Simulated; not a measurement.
# CrTa3O12K4, LDA: a self-consistent calculation at fixed positions

Program: an electronic-structure code (development build), plane waves with its own PAW datasets. The cell is a crystal's, with a point defect. It was generated, and needn't be a real material.

## Input

Lengths are in Å, energies in eV and positions fractional. Keys for the starting density, mixing and convergence are left out.

```yaml
crystal:
  lattice:
    - [3.97227053, 3.97227053, 0.0]
    - [-3.97227053, 3.97227053, 0.0]
    - [0.0, 0.0, 7.94454106]
  atoms:
    - { symbol: Cr, position: [0.0, 0.0, 0.0], spin: 3.0 }
    - { symbol: Ta, position: [0.0, 0.0, 0.5] }
    - { symbol: Ta, position: [0.5, 0.5, 0.0] }
    - { symbol: Ta, position: [0.5, 0.5, 0.5] }
    - { symbol: O, position: [0.25, 0.75, 0.0] }
    - { symbol: O, position: [0.25, 0.75, 0.5] }
    - { symbol: O, position: [0.75, 0.25, 0.0] }
    - { symbol: O, position: [0.75, 0.25, 0.5] }
    - { symbol: O, position: [0.25, 0.25, 0.0] }
    - { symbol: O, position: [0.25, 0.25, 0.5] }
    - { symbol: O, position: [0.75, 0.75, 0.0] }
    - { symbol: O, position: [0.75, 0.75, 0.5] }
    - { symbol: O, position: [0.0, 0.0, 0.25] }
    - { symbol: O, position: [0.0, 0.0, 0.75] }
    - { symbol: O, position: [0.5, 0.5, 0.25] }
    - { symbol: O, position: [0.5, 0.5, 0.75] }
    - { symbol: K, position: [0.5, 0.0, 0.25] }
    - { symbol: K, position: [0.5, 0.0, 0.75] }
    - { symbol: K, position: [0.0, 0.5, 0.25] }
    - { symbol: K, position: [0.0, 0.5, 0.75] }
kpoints:
  mp_grid: { grid: [3, 3, 3], shift: [0.0, 0.0, 0.0] }
magnetization:
  spin_polarized: true
scf:
  occupations: { method: fermi_dirac }
hamiltonian:
  pseudopotentials: { kind: paw }
  xc: lda
basis:
  ecutwfc: 420
total_charge: -2
```

## Result

- Free energy: -45019.9272 eV per cell, -2250.9964 eV per atom (its zero depends on the PAW datasets)
- Energy extrapolated to zero smearing: -45019.8990 eV per cell
- Valence electrons: 163
- k-points at the start of the run: 6
- Spin: collinear
- Total spin moment of the cell: about 2.8 μB

Electrons near each atom are the smooth valence density's integral over a sphere (radii in Å: Cr 1.40, Ta 1.40, O 0.95, K 1.40). The spheres may overlap, only waves up to 11 Å⁻¹ are summed, and the values aren't ionic charges. The spin moments are the program's own, from other spheres that don't overlap.

| Atom | Electrons | Spin moment, μB |
|---|---|---|
| Cr 1 | 14.10 | 2.09 |
| Ta 2 | 12.06 | 0.02 |
| Ta 3 | 12.05 | 0.03 |
| Ta 4 | 12.05 | 0.02 |
| O 5 | 5.71 | 0.00 |
| O 6 | 5.79 | 0.00 |
| O 7 | 5.71 | 0.00 |
| O 8 | 5.79 | 0.00 |
| O 9 | 5.71 | 0.00 |
| O 10 | 5.79 | 0.00 |
| O 11 | 5.71 | 0.00 |
| O 12 | 5.79 | 0.00 |
| O 13 | 5.71 | 0.00 |
| O 14 | 5.71 | 0.00 |
| O 15 | 5.79 | 0.01 |
| O 16 | 5.79 | 0.01 |
| K 17 | 7.97 | 0.00 |
| K 18 | 7.97 | 0.00 |
| K 19 | 7.97 | 0.00 |
| K 20 | 7.97 | 0.00 |

Long-wave Fourier components of the smooth valence density, as its integral over the cell times exp(-iG·r), in electrons:

| h k l | d, Å | Re | Im |
|---|---|---|---|
| 0 0 1 | 7.944 | 1.67 | 0.00 |
| 0 1 0 | 5.618 | 1.95 | 0.00 |
| 1 0 0 | 5.618 | 1.95 | 0.00 |
| 0 1 1 | 4.587 | 2.16 | 0.00 |
| 0 1 -1 | 4.587 | 2.16 | 0.00 |
| 1 0 1 | 4.587 | 2.16 | 0.00 |
| 1 0 -1 | 4.587 | 2.16 | 0.00 |
| 0 0 2 | 3.972 | 31.4 | 0.00 |
| 1 1 0 | 3.972 | 31.4 | 0.00 |
| 1 -1 0 | 3.972 | 31.4 | 0.00 |
| 1 1 1 | 3.553 | 2.51 | 0.00 |
| 1 1 -1 | 3.553 | 2.51 | 0.00 |
| 1 -1 1 | 3.553 | 2.51 | 0.00 |
| 1 -1 -1 | 3.553 | 2.51 | 0.00 |

This state isn't known to be the ground state.
